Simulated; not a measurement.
# Ba2Ti2O6, r2SCAN: a self-consistent calculation at fixed positions

Program: an electronic-structure code (development build), plane waves with its own PAW datasets. The cell matches entry 9014074 of the Crystallography Open Database, at 1.038 times its volume per atom.

## Input

Lengths are in Å, energies in eV and positions fractional. Keys for the starting density, mixing and convergence are left out.

```yaml
crystal:
  lattice:
    - [4.06425268, 4.05398683, 0.0]
    - [4.04374123, -4.05398683, 0.0]
    - [0.01025572, 0.01023547, 4.05396658]
  atoms:
    - { symbol: Ba, position: [0.0, 0.0, 0.0] }
    - { symbol: Ba, position: [0.5, 0.5, 0.0] }
    - { symbol: Ti, position: [0.487, 0.0, 0.487] }
    - { symbol: Ti, position: [0.987, 0.5, 0.487] }
    - { symbol: O, position: [0.0092, 0.5, 0.0189] }
    - { symbol: O, position: [0.5092, 0.0, 0.0189] }
    - { symbol: O, position: [0.26405, 0.75485, 0.5092] }
    - { symbol: O, position: [0.76405, 0.25485, 0.5092] }
    - { symbol: O, position: [0.26405, 0.24515, 0.5092] }
    - { symbol: O, position: [0.76405, 0.74515, 0.5092] }
kpoints:
  mp_grid: { grid: [3, 3, 5], shift: [0.0, 0.5, 0.0] }
magnetization:
  spin_polarized: true
scf:
  occupations: { method: fermi_dirac }
hamiltonian:
  pseudopotentials: { kind: paw }
  xc: r2scan
basis:
  ecutwfc: 500
```

## Result

- Free energy: -20367.6170 eV per cell, -2036.7617 eV per atom (its zero depends on the PAW datasets)
- Energy extrapolated to zero smearing: -20367.6170 eV per cell
- Valence electrons: 80
- k-points at the start of the run: 16
- Spin: collinear, with every site's spin moment under 0.01 μB

Electrons near each atom are the smooth valence density's integral over a sphere (radii in Å: Ba 1.40, Ti 1.40, O 0.95). The spheres may overlap, only waves up to 11 Å⁻¹ are summed, and the values aren't ionic charges.

| Atom | Electrons |
|---|---|
| Ba 1 | 7.41 |
| Ba 2 | 7.41 |
| Ti 3 | 11.66 |
| Ti 4 | 11.66 |
| O 5 | 5.73 |
| O 6 | 5.73 |
| O 7 | 5.73 |
| O 8 | 5.73 |
| O 9 | 5.73 |
| O 10 | 5.73 |

Long-wave Fourier components of the smooth valence density, as its integral over the cell times exp(-iG·r), in electrons:

| h k l | d, Å | Re | Im |
|---|---|---|---|
| 1 1 0 | 4.054 | -17.1 | -1.49 |
| 1 -1 0 | 4.054 | -17.1 | -1.49 |
| 0 0 1 | 4.054 | -17.1 | -1.49 |
| 2 0 0 | 2.870 | 11.2 | 4.43 |
| 1 1 1 | 2.870 | 11.2 | 4.43 |
| 1 -1 1 | 2.870 | 11.2 | 4.43 |
| 0 2 0 | 2.863 | 11.2 | 0.00 |
| 1 1 -1 | 2.863 | 11.2 | 0.00 |
| 1 -1 -1 | 2.863 | 11.2 | 0.00 |
| 2 0 1 | 2.346 | 14.3 | -8.09 |
| 0 2 1 | 2.339 | 14.4 | -2.71 |
| 0 2 -1 | 2.339 | 14.4 | 2.71 |
| 2 0 -1 | 2.339 | 14.4 | -2.71 |
| 2 2 0 | 2.027 | 29.9 | -1.37 |

This state isn't known to be the ground state.
